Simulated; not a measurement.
# LuFe2O4, LDA: a self-consistent calculation at fixed positions

Program: an electronic-structure code (development build), plane waves with its own PAW datasets. The cell is strained, with displaced atoms. It was generated, and needn't be a real material.

## Input

Lengths are in Å, energies in eV and positions fractional. Keys for the starting density, mixing and convergence are left out.

```yaml
crystal:
  lattice:
    - [3.357151, 0.046436, 0.011884]
    - [-1.638361, 2.925117, -0.039998]
    - [0.002298, -2.061865, 8.506469]
  atoms:
    - { symbol: Lu, position: [0.99332, 0.001435, 0.009616] }
    - { symbol: Fe, position: [0.261819, 0.457109, 0.655498] }
    - { symbol: Fe, position: [0.760606, 0.535264, 0.353633] }
    - { symbol: O, position: [0.14868, 0.279172, 0.406813] }
    - { symbol: O, position: [0.875634, 0.770435, 0.630881] }
    - { symbol: O, position: [0.290783, 0.606988, 0.863499] }
    - { symbol: O, position: [0.723464, 0.440859, 0.129666] }
kpoints:
  mp_grid: { grid: [6, 6, 2], shift: [0.0, 0.0, 0.0] }
magnetization:
  spin_polarized: false
scf:
  occupations: { method: gaussian, width: 0.123 }
  lower_state_search: "off"
hamiltonian:
  pseudopotentials: { kind: paw }
  xc: lda
basis:
  ecutwfc: 420
```

## Result

- Free energy: -25555.1990 eV per cell, -3650.7427 eV per atom (its zero depends on the PAW datasets)
- Energy extrapolated to zero smearing: -25555.1601 eV per cell
- Valence electrons: 81
- k-points at the start of the run: 40
- Spin: not polarised

Electrons near each atom are the smooth valence density's integral over a sphere (radii in Å: Lu 1.40, Fe 1.40, O 0.95). The spheres may overlap, only waves up to 11 Å⁻¹ are summed, and the values aren't ionic charges.

| Atom | Electrons |
|---|---|
| Lu 1 | 23.16 |
| Fe 2 | 16.51 |
| Fe 3 | 15.98 |
| O 4 | 5.59 |
| O 5 | 5.59 |
| O 6 | 5.74 |
| O 7 | 5.74 |

Long-wave Fourier components of the smooth valence density, as its integral over the cell times exp(-iG·r), in electrons:

| h k l | d, Å | Re | Im |
|---|---|---|---|
| 0 0 1 | 8.482 | 4.76 | 0.31 |
| 0 0 2 | 4.241 | 12.2 | -2.34 |
| 0 1 -1 | 2.935 | 29.2 | 1.38 |
| 1 0 0 | 2.930 | 20.7 | 0.40 |
| 1 0 -1 | 2.878 | -8.92 | 2.97 |
| 1 -1 0 | 2.858 | 25.7 | 0.51 |
| 0 1 0 | 2.857 | -12.3 | 0.51 |
| 0 0 3 | 2.827 | 34.4 | -6.77 |
| 1 -1 1 | 2.822 | -12.5 | 1.40 |
| 0 1 -2 | 2.698 | 24.2 | 1.15 |
| 1 0 1 | 2.672 | 30.2 | -0.57 |
| 1 -1 -1 | 2.608 | 25.3 | -0.35 |
| 1 0 -2 | 2.559 | 22.4 | 2.13 |
| 1 -1 2 | 2.527 | 21.0 | -4.07 |

This state isn't known to be the ground state.
